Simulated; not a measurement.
# ReO6MgPt2, a composed functional: a self-consistent calculation at fixed positions

Program: an electronic-structure code (development build), plane waves with its own PAW datasets. The cell is a known structure type with other elements put in, at an estimated volume. It was generated, and needn't be a real material.

## Input

Lengths are in Å, energies in eV and positions fractional. Keys for the starting density, mixing and convergence are left out.

```yaml
crystal:
  lattice:
    - [0.0, 5.171005, 0.0]
    - [5.171005, 0.0, 0.0]
    - [2.585502, 2.585502, -3.67729]
  atoms:
    - { symbol: Re, position: [0.0, 0.0, 0.0] }
    - { symbol: O, position: [0.2466, 0.2466, 0.0] }
    - { symbol: O, position: [0.2466, 0.7534, 0.0] }
    - { symbol: O, position: [0.7534, 0.7534, 0.0] }
    - { symbol: O, position: [0.7534, 0.2466, 0.0] }
    - { symbol: Mg, position: [0.5, 0.5, 0.0] }
    - { symbol: O, position: [0.2471, 0.2471, 0.5058] }
    - { symbol: O, position: [0.7529, 0.7529, 0.4942] }
    - { symbol: Pt, position: [0.75, 0.25, 0.5] }
    - { symbol: Pt, position: [0.25, 0.75, 0.5] }
kpoints:
  mp_grid: { grid: [4, 4, 5], shift: [0.0, 0.0, 0.5] }
magnetization:
  spin_polarized: false
scf:
  occupations: { method: gaussian, width: 0.0468 }
  lower_state_search: "off"
hamiltonian:
  pseudopotentials: { kind: paw }
  xc: { exchange: r2scan, correlation: pbesol }
basis:
  ecutwfc: 500
```

## Result

- Free energy: -41331.9736 eV per cell, -4133.1974 eV per atom (its zero depends on the PAW datasets)
- Energy extrapolated to zero smearing: -41331.9685 eV per cell
- Valence electrons: 97
- k-points at the start of the run: 27
- Spin: not polarised

Electrons near each atom are the smooth valence density's integral over a sphere (radii in Å: Re 1.40, O 0.95, Mg 1.40, Pt 1.40). The spheres may overlap, only waves up to 11 Å⁻¹ are summed, and the values aren't ionic charges.

| Atom | Electrons |
|---|---|
| Re 1 | 16.03 |
| O 2 | 5.88 |
| O 3 | 5.88 |
| O 4 | 5.88 |
| O 5 | 5.88 |
| Mg 6 | 11.60 |
| O 7 | 5.86 |
| O 8 | 5.86 |
| Pt 9 | 16.55 |
| Pt 10 | 16.55 |

Long-wave Fourier components of the smooth valence density, as its integral over the cell times exp(-iG·r), in electrons:

| h k l | d, Å | Re | Im |
|---|---|---|---|
| 1 0 0 | 4.230 | 2.93 | 0.00 |
| 0 1 0 | 4.230 | 2.93 | 0.00 |
| 0 1 1 | 4.230 | 2.93 | 0.00 |
| 1 0 1 | 4.230 | 2.93 | 0.00 |
| 0 0 1 | 3.677 | 1.92 | 0.00 |
| 1 1 1 | 3.656 | 1.91 | 0.00 |
| 1 -1 0 | 3.656 | 1.90 | 0.00 |
| 1 1 0 | 2.593 | 24.2 | 0.00 |
| 1 1 2 | 2.593 | 24.2 | 0.00 |
| 1 -1 1 | 2.593 | 24.2 | 0.00 |
| 1 -1 -1 | 2.593 | 24.2 | 0.00 |
| 0 2 1 | 2.586 | 24.1 | 0.00 |
| 2 0 1 | 2.586 | 24.1 | 0.00 |
| 0 1 -1 | 2.215 | -0.82 | 0.00 |

This state isn't known to be the ground state.
